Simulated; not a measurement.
# Na3NP, PBE: a self-consistent calculation at fixed positions

Program: an electronic-structure code (development build), plane waves with its own PAW datasets. The cell is a known structure type with other elements put in, then strained and with its atoms displaced. It was generated, and needn't be a real material.

## Input

Lengths are in Å, energies in eV and positions fractional. Keys for the starting density, mixing and convergence are left out.

```yaml
crystal:
  lattice:
    - [4.492745, -0.008924, -0.002728]
    - [-0.008924, 4.511199, 0.009476]
    - [-0.002728, 0.009476, 4.589805]
  atoms:
    - { symbol: Na, position: [0.00433, 0.516693, 0.487396] }
    - { symbol: Na, position: [0.510203, 0.992623, 0.499081] }
    - { symbol: Na, position: [0.504988, 0.493738, 0.993537] }
    - { symbol: "N", position: [0.494448, 0.516756, 0.519745] }
    - { symbol: P, position: [0.020573, 0.003224, 0.0014] }
kpoints:
  mp_grid: { grid: [4, 4, 4], shift: [0.5, 0.5, 0.0] }
magnetization:
  spin_polarized: false
scf:
  occupations: { method: fermi_dirac }
  lower_state_search: "off"
hamiltonian:
  pseudopotentials: { kind: paw }
  xc: pbe
basis:
  ecutwfc: 420
```

## Result

- Free energy: -5596.2528 eV per cell, -1119.2506 eV per atom (its zero depends on the PAW datasets)
- Energy extrapolated to zero smearing: -5596.1400 eV per cell
- Valence electrons: 37
- k-points at the start of the run: 32
- Spin: not polarised

Electrons near each atom are the smooth valence density's integral over a sphere (radii in Å: Na 1.40, N 1.02, P 1.39). The spheres may overlap, only waves up to 11 Å⁻¹ are summed, and the values aren't ionic charges.

| Atom | Electrons |
|---|---|
| Na 1 | 8.49 |
| Na 2 | 8.50 |
| Na 3 | 8.47 |
| N 4 | 4.53 |
| P 5 | 4.03 |

Long-wave Fourier components of the smooth valence density, as its integral over the cell times exp(-iG·r), in electrons:

| h k l | d, Å | Re | Im |
|---|---|---|---|
| 0 0 1 | 4.590 | -8.76 | 0.19 |
| 0 1 0 | 4.511 | -8.76 | 1.26 |
| 1 0 0 | 4.493 | -8.82 | -0.07 |
| 0 1 1 | 3.224 | -1.24 | -1.98 |
| 1 0 -1 | 3.212 | -1.21 | 1.08 |
| 0 1 -1 | 3.211 | -1.31 | -1.47 |
| 1 0 1 | 3.209 | -1.24 | -1.42 |
| 1 -1 0 | 3.190 | -1.24 | 0.04 |
| 1 1 0 | 3.177 | -1.23 | 0.53 |
| 1 -1 -1 | 2.624 | 17.0 | -2.32 |
| 1 1 1 | 2.615 | 17.0 | 0.29 |
| 1 -1 1 | 2.615 | 16.9 | -0.05 |
| 1 1 -1 | 2.610 | 16.8 | -1.98 |
| 0 0 2 | 2.295 | 20.5 | 0.83 |

This state isn't known to be the ground state.
